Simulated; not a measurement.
# Ti2O2Br2Cl, r2SCAN: a self-consistent calculation at fixed positions

Program: an electronic-structure code (development build), plane waves with its own PAW datasets. The cell is a crystal's, with a point defect. It was generated, and needn't be a real material.

## Input

Lengths are in Å, energies in eV and positions fractional. Keys for the starting density, mixing and convergence are left out.

```yaml
crystal:
  lattice:
    - [3.939031, 0.043014, -0.062778]
    - [0.039607, 3.691463, 0.045596]
    - [-0.141387, 0.111526, 9.175787]
  atoms:
    - { symbol: Ti, position: [0.235823, 0.773377, 0.124292] }
    - { symbol: Ti, position: [0.716005, 0.240357, 0.902483] }
    - { symbol: O, position: [0.221345, 0.261476, 0.939753] }
    - { symbol: O, position: [0.771832, 0.734967, 0.064946] }
    - { symbol: Br, position: [0.284296, 0.21816, 0.349402] }
    - { symbol: Br, position: [0.806063, 0.790996, 0.674525] }
    - { symbol: Cl, position: [0.760452, 0.7731, 0.401469] }
kpoints:
  mp_grid: { grid: [5, 5, 2], shift: [0.5, 0.0, 0.5] }
magnetization:
  spin_polarized: true
scf:
  occupations: { method: fermi_dirac }
hamiltonian:
  pseudopotentials: { kind: paw }
  xc: r2scan
basis:
  ecutwfc: 500
```

## Result

- Free energy: -12820.0112 eV per cell, -1831.4302 eV per atom (its zero depends on the PAW datasets)
- Energy extrapolated to zero smearing: -12819.9578 eV per cell
- Valence electrons: 57
- k-points at the start of the run: 25
- Spin: collinear
- Total spin moment of the cell: about 1.9 μB

Electrons near each atom are the smooth valence density's integral over a sphere (radii in Å: Ti 1.40, O 0.95, Br 1.40, Cl 1.28). The spheres may overlap, only waves up to 11 Å⁻¹ are summed, and the values aren't ionic charges. The spin moments are the program's own, from other spheres that don't overlap.

| Atom | Electrons | Spin moment, μB |
|---|---|---|
| Ti 1 | 10.80 | 0.69 |
| Ti 2 | 10.79 | 0.65 |
| O 3 | 5.68 | -0.03 |
| O 4 | 5.70 | -0.03 |
| Br 5 | 6.10 | -0.01 |
| Br 6 | 6.11 | -0.02 |
| Cl 7 | 6.26 | -0.01 |

Long-wave Fourier components of the smooth valence density, as its integral over the cell times exp(-iG·r), in electrons:

| h k l | d, Å | Re | Im |
|---|---|---|---|
| 0 0 1 | 9.170 | 15.8 | -4.81 |
| 0 0 2 | 4.585 | 8.00 | 4.75 |
| 1 0 0 | 3.937 | 1.52 | 4.43 |
| 0 1 0 | 3.690 | 3.27 | 4.36 |
| 1 0 -1 | 3.660 | 10.5 | -2.52 |
| 1 0 1 | 3.577 | -9.79 | -2.06 |
| 0 1 1 | 3.453 | 9.39 | -4.39 |
| 0 1 -1 | 3.394 | -10.9 | -3.23 |
| 0 0 3 | 3.057 | 3.33 | -3.06 |
| 1 0 -2 | 3.035 | 6.25 | 5.71 |
| 1 0 2 | 2.941 | -5.86 | -0.46 |
| 0 1 2 | 2.910 | 20.3 | -2.33 |
| 0 1 -2 | 2.840 | -21.4 | -1.99 |
| 1 1 0 | 2.723 | -2.45 | 3.14 |

This state isn't known to be the ground state.
